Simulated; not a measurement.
# Ru2Cu4O8, PBE +U: a self-consistent calculation at fixed positions

Program: an electronic-structure code (development build), plane waves with its own PAW datasets. The cell is a known structure type with other elements put in, at an estimated volume. It was generated, and needn't be a real material.

## Input

Lengths are in Å, energies in eV and positions fractional. Keys for the starting density, mixing and convergence are left out.

```yaml
crystal:
  lattice:
    - [4.75016952, 0.0, 0.0]
    - [0.0, 8.44156557, 0.0]
    - [0.0, 0.0, 2.6230851]
  atoms:
    - { symbol: Ru, position: [0.0, 0.0, 0.0], spin: 2.0 }
    - { symbol: Ru, position: [0.5, 0.5, 0.0], spin: -2.0 }
    - { symbol: Cu, position: [0.0819, 0.3329, 0.5], spin: 1.0 }
    - { symbol: Cu, position: [0.9181, 0.6671, 0.5], spin: -1.0 }
    - { symbol: Cu, position: [0.5819, 0.1671, 0.5], spin: 1.0 }
    - { symbol: Cu, position: [0.4181, 0.8329, 0.5], spin: -1.0 }
    - { symbol: O, position: [0.2164, 0.0448, 0.5] }
    - { symbol: O, position: [0.7836, 0.9552, 0.5] }
    - { symbol: O, position: [0.7164, 0.4552, 0.5] }
    - { symbol: O, position: [0.2836, 0.5448, 0.5] }
    - { symbol: O, position: [0.3925, 0.3087, 0.0] }
    - { symbol: O, position: [0.6075, 0.6913, 0.0] }
    - { symbol: O, position: [0.8925, 0.1913, 0.0] }
    - { symbol: O, position: [0.1075, 0.8087, 0.0] }
kpoints:
  mp_grid: { grid: [4, 2, 7], shift: [0.5, 0.5, 0.5] }
magnetization:
  spin_polarized: true
scf:
  occupations: { method: fermi_dirac, width: 0.089 }
hamiltonian:
  pseudopotentials: { kind: paw }
  xc: pbe
  hubbard:
    projectors: all-electron-ortho-atomic
    sites:
      - { species: Cu, l: d, u: 6.2, j: 0.57 }
      - { species: Ru, l: d, u: 3.97, j: 0.68 }
basis:
  ecutwfc: 420
```

## Result

- Free energy: -42756.5733 eV per cell, -3054.0410 eV per atom (its zero depends on the PAW datasets)
- Energy extrapolated to zero smearing: -42756.4897 eV per cell
- Valence electrons: 156
- k-points at the start of the run: 16
- Spin: collinear
- Total spin moment of the cell: about 0.0 μB

Electrons near each atom are the smooth valence density's integral over a sphere (radii in Å: Ru 1.40, Cu 1.40, O 0.95). The spheres may overlap, only waves up to 11 Å⁻¹ are summed, and the values aren't ionic charges. The spin moments are the program's own, from other spheres that don't overlap.

| Atom | Electrons | Spin moment, μB |
|---|---|---|
| Ru 1 | 19.76 | 0.61 |
| Ru 2 | 19.76 | -0.61 |
| Cu 3 | 19.62 | -0.03 |
| Cu 4 | 19.62 | -0.03 |
| Cu 5 | 19.62 | 0.03 |
| Cu 6 | 19.62 | 0.03 |
| O 7 | 6.23 | 0.12 |
| O 8 | 6.23 | 0.12 |
| O 9 | 6.23 | -0.12 |
| O 10 | 6.23 | -0.12 |
| O 11 | 6.03 | -0.04 |
| O 12 | 6.03 | -0.04 |
| O 13 | 6.03 | 0.04 |
| O 14 | 6.03 | 0.04 |

Long-wave Fourier components of the smooth valence density, as its integral over the cell times exp(-iG·r), in electrons:

| h k l | d, Å | Re | Im |
|---|---|---|---|
| 0 2 0 | 4.221 | -7.08 | 0.00 |
| 1 1 0 | 4.140 | 5.29 | 0.00 |
| 1 -1 0 | 4.140 | 5.29 | 0.00 |
| 1 2 0 | 3.155 | 23.5 | 0.00 |
| 1 -2 0 | 3.155 | -23.5 | 0.00 |
| 0 0 1 | 2.623 | -38.2 | 0.00 |
| 1 3 0 | 2.421 | 52.5 | 0.00 |
| 1 -3 0 | 2.421 | 52.5 | 0.00 |
| 2 0 0 | 2.375 | 31.2 | 0.00 |
| 2 1 0 | 2.286 | -26.3 | 0.00 |
| 2 -1 0 | 2.286 | 26.3 | 0.00 |
| 0 2 1 | 2.228 | 16.7 | 0.00 |
| 0 2 -1 | 2.228 | 16.7 | 0.00 |
| 1 1 1 | 2.216 | 36.2 | 0.00 |

This state isn't known to be the ground state.
